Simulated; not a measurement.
# B2La2N2V2, PBE with spin-orbit coupling: a self-consistent calculation at fixed positions

Program: an electronic-structure code (development build), plane waves with its own PAW datasets. The cell is a known structure type with other elements put in, at an estimated volume. It was generated, and needn't be a real material.

## Input

Lengths are in Å, energies in eV and positions fractional. Keys for the starting density, mixing and convergence are left out.

```yaml
crystal:
  lattice:
    - [3.733449, 0.0, 0.0]
    - [0.0, 3.733449, 0.0]
    - [0.0, 0.0, 7.647064]
  atoms:
    - { symbol: B, position: [0.75, 0.75, 0.44] }
    - { symbol: B, position: [0.25, 0.25, 0.56] }
    - { symbol: La, position: [0.25, 0.25, 0.17] }
    - { symbol: La, position: [0.75, 0.75, 0.83] }
    - { symbol: "N", position: [0.75, 0.75, 0.18] }
    - { symbol: "N", position: [0.25, 0.25, 0.82] }
    - { symbol: V, position: [0.75, 0.25, 0.5], spin: 2, spin_axis: [0.0, 0.0, 1.0] }
    - { symbol: V, position: [0.25, 0.75, 0.5], spin: 2, spin_axis: [0.0, 0.0, 1.0] }
kpoints:
  mp_grid: { grid: [5, 5, 3], shift: [0.5, 0.5, 0.0] }
magnetization:
  noncollinear: true
  spin_orbit: true
scf:
  occupations: { method: fermi_dirac, width: 0.0101 }
hamiltonian:
  pseudopotentials: { kind: paw_fr }
  xc: pbe
basis:
  ecutwfc: 420
```

## Result

- Free energy: -19413.7091 eV per cell, -2426.7136 eV per atom (its zero depends on the PAW datasets)
- Energy extrapolated to zero smearing: -19413.7087 eV per cell
- Valence electrons: 64
- k-points at the start of the run: 12
- Spin: spinor wavefunctions
- Total spin moment of the cell: about (0.0, 0.0, 0.5) μB

Electrons near each atom are the smooth valence density's integral over a sphere (radii in Å: B 1.15, La 1.40, N 1.02, V 1.40). The spheres may overlap, only waves up to 11 Å⁻¹ are summed, and the values aren't ionic charges. The spin moments are the program's own, under a smooth weight round each atom that overlaps its neighbours', so an atom can show some of a neighbour's spin and they needn't add up to the total.

| Atom | Electrons | Spin moment (x, y, z), μB |
|---|---|---|
| B 1 | 3.64 | 0.00, 0.00, 0.04 |
| B 2 | 3.64 | 0.00, 0.00, 0.04 |
| La 3 | 8.33 | 0.00, 0.00, 0.01 |
| La 4 | 8.33 | 0.00, 0.00, 0.01 |
| N 5 | 4.67 | 0.00, 0.00, 0.04 |
| N 6 | 4.67 | 0.00, 0.00, 0.04 |
| V 7 | 13.49 | 0.00, 0.00, 0.12 |
| V 8 | 13.49 | 0.00, 0.00, 0.12 |

Long-wave Fourier components of the smooth valence density, as its integral over the cell times exp(-iG·r), in electrons:

| h k l | d, Å | Re | Im |
|---|---|---|---|
| 0 0 1 | 7.647 | -16.2 | 0.00 |
| 0 0 2 | 3.824 | 11.4 | 0.00 |
| 0 1 1 | 3.355 | -0.48 | 0.00 |
| 0 1 -1 | 3.355 | 0.48 | 0.00 |
| 1 0 1 | 3.355 | -0.48 | 0.00 |
| 1 0 -1 | 3.355 | 0.48 | 0.00 |
| 0 1 2 | 2.671 | -2.26 | 0.00 |
| 0 1 -2 | 2.671 | 2.26 | 0.00 |
| 1 0 2 | 2.671 | -2.26 | 0.00 |
| 1 0 -2 | 2.671 | 2.26 | 0.00 |
| 1 1 0 | 2.640 | 0.18 | 0.00 |
| 1 -1 0 | 2.640 | -0.18 | 0.00 |
| 0 0 3 | 2.549 | -28.1 | 0.00 |
| 1 1 1 | 2.495 | -17.4 | 0.00 |

This state isn't known to be the ground state.
